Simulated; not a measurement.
# Mo2InGa8Cs, revPBE: a self-consistent calculation at fixed positions

Program: an electronic-structure code (development build), plane waves with its own PAW datasets. The cell is a known structure type with other elements put in, at an estimated volume. It was generated, and needn't be a real material.

## Input

Lengths are in Å, energies in eV and positions fractional. Keys for the starting density, mixing and convergence are left out.

```yaml
crystal:
  lattice:
    - [6.758021, 0.0, 0.0]
    - [-3.37901, 5.852618, 0.0]
    - [0.0, 0.0, 8.856179]
  atoms:
    - { symbol: Mo, position: [0.3333, 0.6667, 0.24013] }
    - { symbol: Mo, position: [0.6667, 0.3333, 0.75987] }
    - { symbol: In, position: [0.0, 0.0, 0.0] }
    - { symbol: Ga, position: [0.3333, 0.6667, 0.4935] }
    - { symbol: Ga, position: [0.6667, 0.3333, 0.5065] }
    - { symbol: Cs, position: [0.0, 0.0, 0.5] }
    - { symbol: Ga, position: [0.151, 0.302, 0.1738] }
    - { symbol: Ga, position: [0.698, 0.849, 0.1738] }
    - { symbol: Ga, position: [0.151, 0.849, 0.1738] }
    - { symbol: Ga, position: [0.302, 0.151, 0.8262] }
    - { symbol: Ga, position: [0.849, 0.698, 0.8262] }
    - { symbol: Ga, position: [0.849, 0.151, 0.8262] }
kpoints:
  mp_grid: { grid: [3, 3, 2], shift: [0.0, 0.0, 0.5] }
magnetization:
  spin_polarized: false
scf:
  occupations: { method: fermi_dirac }
  lower_state_search: "off"
hamiltonian:
  pseudopotentials: { kind: paw }
  xc: revpbe
basis:
  ecutwfc: 420
```

## Result

- Free energy: -51482.9414 eV per cell, -4290.2451 eV per atom (its zero depends on the PAW datasets)
- Energy extrapolated to zero smearing: -51482.7680 eV per cell
- Valence electrons: 154
- k-points at the start of the run: 6
- Spin: not polarised

Electrons near each atom are the smooth valence density's integral over a sphere (radii in Å: Mo 1.40, In 1.40, Ga 1.40, Cs 1.40). The spheres may overlap, only waves up to 11 Å⁻¹ are summed, and the values aren't ionic charges.

| Atom | Electrons |
|---|---|
| Mo 1 | 13.25 |
| Mo 2 | 13.25 |
| In 3 | 12.36 |
| Ga 4 | 11.91 |
| Ga 5 | 11.91 |
| Cs 6 | 6.68 |
| Ga 7 | 12.37 |
| Ga 8 | 12.37 |
| Ga 9 | 12.37 |
| Ga 10 | 12.37 |
| Ga 11 | 12.37 |
| Ga 12 | 12.37 |

Long-wave Fourier components of the smooth valence density, as its integral over the cell times exp(-iG·r), in electrons:

| h k l | d, Å | Re | Im |
|---|---|---|---|
| 0 0 1 | 8.856 | 15.4 | 0.00 |
| 0 1 0 | 5.853 | 13.4 | 0.00 |
| 1 0 0 | 5.853 | 13.4 | 0.00 |
| 1 -1 0 | 5.853 | 13.4 | 0.00 |
| 0 1 1 | 4.883 | 56.8 | 0.00 |
| 0 1 -1 | 4.883 | -9.83 | 0.00 |
| 1 0 1 | 4.883 | -9.83 | 0.00 |
| 1 0 -1 | 4.883 | 56.8 | 0.00 |
| 1 -1 1 | 4.883 | 56.8 | 0.00 |
| 1 -1 -1 | 4.883 | -9.81 | 0.00 |
| 0 0 2 | 4.428 | -21.9 | 0.00 |
| 0 1 2 | 3.531 | 13.6 | 0.00 |
| 0 1 -2 | 3.531 | -8.83 | 0.00 |
| 1 0 2 | 3.531 | -8.83 | 0.00 |

This state isn't known to be the ground state.
